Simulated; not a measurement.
# Cr2O2Br2, a composed functional: a self-consistent calculation at fixed positions

Program: an electronic-structure code (development build), plane waves with its own PAW datasets. The cell is a known structure type with other elements put in, at an estimated volume. It was generated, and needn't be a real material.

## Input

Lengths are in Å, energies in eV and positions fractional. Keys for the starting density, mixing and convergence are left out.

```yaml
crystal:
  lattice:
    - [3.697877, 0.0, 0.0]
    - [0.0, 3.404937, 0.0]
    - [0.0, 0.0, 8.328279]
  atoms:
    - { symbol: Cr, position: [0.25, 0.75, 0.1108], spin: 3.0 }
    - { symbol: Cr, position: [0.75, 0.25, 0.8892], spin: 3.0 }
    - { symbol: O, position: [0.25, 0.25, 0.945], spin: 0.0 }
    - { symbol: O, position: [0.75, 0.75, 0.055], spin: 0.0 }
    - { symbol: Br, position: [0.25, 0.25, 0.328], spin: 0.0 }
    - { symbol: Br, position: [0.75, 0.75, 0.672], spin: 0.0 }
kpoints:
  mp_grid: { grid: [5, 5, 2], shift: [0, 0, 0] }
magnetization:
  spin_polarized: true
scf:
  occupations: { method: fermi_dirac }
hamiltonian:
  pseudopotentials: { kind: paw }
  xc:
    exchange: hjs_pbesol
    correlation: pbesol
    exx: { coeff: 0.278, omega: 0.236 }
basis:
  ecutwfc: 420
```

## Result

- Free energy: -13351.2899 eV per cell, -2225.2150 eV per atom (its zero depends on the PAW datasets)
- Energy extrapolated to zero smearing: -13351.2899 eV per cell
- Valence electrons: 54
- k-points at the start of the run: 18
- Spin: collinear
- Total spin moment of the cell: about 6.0 μB

Electrons near each atom are the smooth valence density's integral over a sphere (radii in Å: Cr 1.40, O 0.95, Br 1.40). The spheres may overlap, only waves up to 11 Å⁻¹ are summed, and the values aren't ionic charges. The spin moments are the program's own, from other spheres that don't overlap.

| Atom | Electrons | Spin moment, μB |
|---|---|---|
| Cr 1 | 13.65 | 2.44 |
| Cr 2 | 13.65 | 2.44 |
| O 3 | 5.78 | 0.00 |
| O 4 | 5.78 | 0.00 |
| Br 5 | 6.15 | -0.04 |
| Br 6 | 6.15 | -0.04 |

Long-wave Fourier components of the smooth valence density, as its integral over the cell times exp(-iG·r), in electrons:

| h k l | d, Å | Re | Im |
|---|---|---|---|
| 0 0 1 | 8.328 | 25.0 | 0.00 |
| 0 0 2 | 4.164 | 6.85 | 0.00 |
| 1 0 1 | 3.380 | -15.5 | 0.00 |
| 1 0 -1 | 3.380 | 15.5 | 0.00 |
| 0 1 1 | 3.152 | 9.79 | 0.00 |
| 0 1 -1 | 3.152 | -9.79 | 0.00 |
| 0 0 3 | 2.776 | 0.49 | 0.00 |
| 1 0 2 | 2.765 | -7.92 | 0.00 |
| 1 0 -2 | 2.765 | 7.92 | 0.00 |
| 0 1 2 | 2.636 | 25.5 | 0.00 |
| 0 1 -2 | 2.636 | -25.5 | 0.00 |
| 1 1 0 | 2.505 | 4.66 | 0.00 |
| 1 -1 0 | 2.505 | -4.66 | 0.00 |
| 1 1 1 | 2.399 | 6.46 | 0.00 |

This state isn't known to be the ground state.
